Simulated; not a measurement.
# O4Sr4Cu4, PBE: a self-consistent calculation at fixed positions

Program: an electronic-structure code (development build), plane waves with its own PAW datasets. The cell is a known structure type with other elements put in, at an estimated volume. It was generated, and needn't be a real material.

## Input

Lengths are in Å, energies in eV and positions fractional. Keys for the starting density, mixing and convergence are left out.

```yaml
crystal:
  lattice:
    - [0.0, 0.0, 5.07857895]
    - [4.82225497, -4.82225497, 2.53928897]
    - [4.82225497, 4.82225497, -2.53928897]
  atoms:
    - { symbol: O, position: [0.0, 0.2917, 0.2917] }
    - { symbol: O, position: [0.2917, 0.7083, 0.2917] }
    - { symbol: O, position: [0.0, 0.7083, 0.7083] }
    - { symbol: O, position: [0.7083, 0.2917, 0.7083] }
    - { symbol: Sr, position: [0.1736, 0.3264, 0.6736] }
    - { symbol: Sr, position: [0.5, 0.3264, 0.3264] }
    - { symbol: Sr, position: [0.8264, 0.6736, 0.3264] }
    - { symbol: Sr, position: [0.5, 0.6736, 0.6736] }
    - { symbol: Cu, position: [0.1483, 0.0, 0.2966] }
    - { symbol: Cu, position: [0.1483, 0.7034, 0.0] }
    - { symbol: Cu, position: [0.8517, 0.0, 0.7034] }
    - { symbol: Cu, position: [0.8517, 0.2966, 0.0] }
kpoints:
  mp_grid: { grid: [4, 3, 3], shift: [0.0, 0.0, 0.0] }
magnetization:
  spin_polarized: true
scf:
  occupations: { method: fermi_dirac }
hamiltonian:
  pseudopotentials: { kind: paw }
  xc: pbe
basis:
  ecutwfc: 420
```

## Result

- Free energy: -42950.5778 eV per cell, -3579.2148 eV per atom (its zero depends on the PAW datasets)
- Energy extrapolated to zero smearing: -42950.4934 eV per cell
- Valence electrons: 140
- k-points at the start of the run: 14
- Spin: collinear, with every site's spin moment under 0.01 μB

Electrons near each atom are the smooth valence density's integral over a sphere (radii in Å: O 0.95, Sr 1.40, Cu 1.40). The spheres may overlap, only waves up to 11 Å⁻¹ are summed, and the values aren't ionic charges.

| Atom | Electrons |
|---|---|
| O 1 | 5.64 |
| O 2 | 5.64 |
| O 3 | 5.64 |
| O 4 | 5.64 |
| Sr 5 | 8.09 |
| Sr 6 | 8.09 |
| Sr 7 | 8.09 |
| Sr 8 | 8.09 |
| Cu 9 | 18.49 |
| Cu 10 | 18.49 |
| Cu 11 | 18.49 |
| Cu 12 | 18.49 |

Long-wave Fourier components of the smooth valence density, as its integral over the cell times exp(-iG·r), in electrons:

| h k l | d, Å | Re | Im |
|---|---|---|---|
| 0 0 1 | 6.820 | 4.37 | 0.00 |
| 0 1 0 | 6.820 | 4.37 | 0.00 |
| 0 1 1 | 4.822 | -12.1 | 0.00 |
| 0 1 -1 | 4.822 | -12.1 | 0.00 |
| 1 0 0 | 4.494 | 40.3 | 0.00 |
| 1 0 -1 | 4.494 | 40.3 | 0.00 |
| 1 1 0 | 4.494 | 40.3 | 0.00 |
| 1 1 -1 | 4.494 | 40.3 | 0.00 |
| 0 0 2 | 3.410 | -23.4 | 0.00 |
| 0 2 0 | 3.410 | -23.4 | 0.00 |
| 1 1 1 | 3.288 | -10.5 | 0.00 |
| 1 -1 -1 | 3.288 | -10.5 | 0.00 |
| 1 0 1 | 3.288 | -10.5 | 0.00 |
| 1 0 -2 | 3.288 | -10.5 | 0.00 |

This state isn't known to be the ground state.
